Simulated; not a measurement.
# ClF, r2SCAN0: a self-consistent calculation at fixed positions

Program: an electronic-structure code (development build), plane waves with its own PAW datasets. The system is an isolated atom, molecule or cluster in a periodic box.

## Input

Lengths are in Å, energies in eV and positions fractional. Keys for the starting density, mixing and convergence are left out.

```yaml
crystal:
  lattice:
    - [9.570522, 0.0, 0.0]
    - [0.0, 9.342044, 0.0]
    - [0.0, 0.0, 9.852421]
  atoms:
    - { symbol: Cl, position: [0.524148073, 0.531835485, 0.555809905], spin: 1.0 }
    - { symbol: F, position: [0.475851927, 0.468164515, 0.444190095], spin: 1.0 }
kpoints:
  mp_grid: { grid: [1, 1, 1], shift: [0, 0, 0] }
magnetization:
  spin_polarized: true
scf:
  occupations: { method: gaussian, width: 0.0184 }
hamiltonian:
  pseudopotentials: { kind: paw }
  xc: r2scan0
basis:
  ecutwfc: 500
```

## Result

- Free energy: -1888.1909 eV per cell, -944.0954 eV per atom (its zero depends on the PAW datasets)
- Valence electrons: 14
- k-points at the start of the run: 1
- Spin: collinear, with every site's spin moment under 0.01 μB

Electrons near each atom are the smooth valence density's integral over a sphere (radii in Å: Cl 1.28, F 0.96). The spheres may overlap, only waves up to 11 Å⁻¹ are summed, and the values aren't ionic charges.

| Atom | Electrons |
|---|---|
| Cl 1 | 8.11 |
| F 2 | 7.19 |

Long-wave Fourier components of the smooth valence density, as its integral over the cell times exp(-iG·r), in electrons:

| h k l | d, Å | Re | Im |
|---|---|---|---|
| 0 0 1 | 9.852 | -12.5 | -0.05 |
| 1 0 0 | 9.570 | -13.1 | -0.04 |
| 0 1 0 | 9.342 | -13.0 | -0.05 |
| 1 0 1 | 6.865 | 11.1 | 0.20 |
| 1 0 -1 | 6.865 | 12.4 | -0.11 |
| 0 1 1 | 6.779 | 10.8 | 0.21 |
| 0 1 -1 | 6.779 | 12.5 | -0.09 |
| 1 1 0 | 6.685 | 11.8 | 0.18 |
| 1 -1 0 | 6.685 | 12.6 | -0.03 |
| 1 1 1 | 5.532 | -9.20 | -0.39 |
| 1 1 -1 | 5.532 | -12.0 | 0.00 |
| 1 -1 1 | 5.532 | -11.5 | -0.25 |
| 1 -1 -1 | 5.532 | -11.1 | 0.31 |
| 0 0 2 | 4.926 | 8.87 | 0.53 |

This state isn't known to be the ground state.
